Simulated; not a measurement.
# Si2OKPb2, PBE: a self-consistent calculation at fixed positions

Program: an electronic-structure code (development build), plane waves with its own PAW datasets. The cell is a crystal's, with a point defect. It was generated, and needn't be a real material.

## Input

Lengths are in Å, energies in eV and positions fractional. Keys for the starting density, mixing and convergence are left out.

```yaml
crystal:
  lattice:
    - [2.867647, 4.877417, 0.014279]
    - [-2.882056, 4.885736, 0.030033]
    - [-0.021239, 0.034491, 7.644356]
  atoms:
    - { symbol: Si, position: [0.999538, 0.020807, 0.262974] }
    - { symbol: Si, position: [0.963452, 0.013074, 0.745595] }
    - { symbol: O, position: [0.024118, 0.020906, 0.519159] }
    - { symbol: K, position: [0.328753, 0.316017, 0.482579] }
    - { symbol: Pb, position: [0.348458, 0.31785, 0.985815] }
    - { symbol: Pb, position: [0.681256, 0.652057, 0.013058] }
kpoints:
  mp_grid: { grid: [4, 4, 3], shift: [0.5, 0.0, 0.5] }
magnetization:
  spin_polarized: false
scf:
  occupations: { method: fermi_dirac }
  lower_state_search: "off"
hamiltonian:
  pseudopotentials: { kind: paw }
  xc: pbe
basis:
  ecutwfc: 420
```

## Result

- Free energy: -27187.3115 eV per cell, -4531.2186 eV per atom (its zero depends on the PAW datasets)
- Energy extrapolated to zero smearing: -27187.2399 eV per cell
- Valence electrons: 51
- k-points at the start of the run: 24
- Spin: not polarised

Electrons near each atom are the smooth valence density's integral over a sphere (radii in Å: Si 1.40, O 0.95, K 1.40, Pb 1.40). The spheres may overlap, only waves up to 11 Å⁻¹ are summed, and the values aren't ionic charges.

| Atom | Electrons |
|---|---|
| Si 1 | 2.87 |
| Si 2 | 3.27 |
| O 3 | 5.66 |
| K 4 | 7.80 |
| Pb 5 | 11.91 |
| Pb 6 | 11.88 |

Long-wave Fourier components of the smooth valence density, as its integral over the cell times exp(-iG·r), in electrons:

| h k l | d, Å | Re | Im |
|---|---|---|---|
| 0 0 1 | 7.644 | 11.0 | -0.10 |
| 0 1 0 | 4.961 | -3.23 | -8.59 |
| 1 0 0 | 4.948 | -3.89 | -5.38 |
| 1 1 0 | 4.881 | -4.99 | 3.93 |
| 0 1 1 | 4.179 | -11.6 | 6.57 |
| 1 0 -1 | 4.154 | -12.5 | 6.49 |
| 1 0 1 | 4.154 | -11.5 | 7.93 |
| 0 1 -1 | 4.144 | -13.2 | 4.52 |
| 1 1 1 | 4.131 | -12.2 | -2.50 |
| 1 1 -1 | 4.097 | -9.67 | -4.44 |
| 0 0 2 | 3.822 | 25.3 | 0.43 |
| 0 1 2 | 3.041 | -3.96 | -6.84 |
| 1 0 -2 | 3.025 | -10.4 | -2.87 |
| 1 0 2 | 3.025 | -4.39 | -6.31 |

This state isn't known to be the ground state.
